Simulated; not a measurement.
# Cs4H4, r2SCAN: a self-consistent calculation at fixed positions

Program: an electronic-structure code (development build), plane waves with its own PAW datasets. The cell is disordered. It was generated, and needn't be a real material.

## Input

Lengths are in Å, energies in eV and positions fractional. Keys for the starting density, mixing and convergence are left out.

```yaml
crystal:
  lattice:
    - [7.278858, -0.519926, -0.736124]
    - [0.821548, 5.424908, 0.084762]
    - [0.189239, -0.102218, 7.200981]
  atoms:
    - { symbol: Cs, position: [0.623697, 0.483999, 0.215837] }
    - { symbol: Cs, position: [0.341885, 0.490002, 0.695099] }
    - { symbol: Cs, position: [0.060251, 0.961648, 0.30791] }
    - { symbol: Cs, position: [0.759828, 0.948699, 0.798836] }
    - { symbol: H, position: [0.114706, 0.122458, 0.797292] }
    - { symbol: H, position: [0.986453, 0.277486, 0.635654] }
    - { symbol: H, position: [0.277919, 0.289221, 0.131582] }
    - { symbol: H, position: [0.967105, 0.494731, 0.769806] }
kpoints:
  mp_grid: { grid: [3, 4, 3], shift: [0.0, 0.5, 0.5] }
magnetization:
  spin_polarized: false
scf:
  occupations: { method: fermi_dirac, width: 0.1133 }
  lower_state_search: "off"
hamiltonian:
  pseudopotentials: { kind: paw }
  xc: r2scan
basis:
  ecutwfc: 500
```

## Result

- Free energy: -22804.5659 eV per cell, -2850.5707 eV per atom (its zero depends on the PAW datasets)
- Energy extrapolated to zero smearing: -22804.4721 eV per cell
- Valence electrons: 40
- k-points at the start of the run: 18
- Spin: not polarised

Electrons near each atom are the smooth valence density's integral over a sphere (radii in Å: Cs 1.40, H 0.66). The spheres may overlap, only waves up to 11 Å⁻¹ are summed, and the values aren't ionic charges.

| Atom | Electrons |
|---|---|
| Cs 1 | 6.67 |
| Cs 2 | 6.68 |
| Cs 3 | 6.68 |
| Cs 4 | 6.69 |
| H 5 | 0.55 |
| H 6 | 0.52 |
| H 7 | 0.57 |
| H 8 | 0.56 |

Long-wave Fourier components of the smooth valence density, as its integral over the cell times exp(-iG·r), in electrons:

| h k l | d, Å | Re | Im |
|---|---|---|---|
| 1 0 0 | 7.293 | 0.82 | 1.97 |
| 0 0 1 | 7.184 | -0.73 | 1.91 |
| 0 1 0 | 5.471 | -1.05 | -0.43 |
| 1 0 -1 | 5.318 | -2.67 | 5.19 |
| 1 0 1 | 4.939 | -1.37 | 2.91 |
| 1 1 0 | 4.549 | 8.54 | 4.03 |
| 0 1 1 | 4.376 | 0.19 | -0.25 |
| 0 1 -1 | 4.330 | 0.41 | -0.12 |
| 1 -1 0 | 4.222 | 12.7 | 2.56 |
| 1 1 -1 | 3.909 | 6.36 | 6.91 |
| 1 1 1 | 3.781 | -11.3 | -6.23 |
| 1 -1 -1 | 3.724 | 12.6 | 2.51 |
| 2 0 0 | 3.646 | -1.95 | -2.74 |
| 0 0 2 | 3.592 | -14.9 | -0.23 |

This state isn't known to be the ground state.
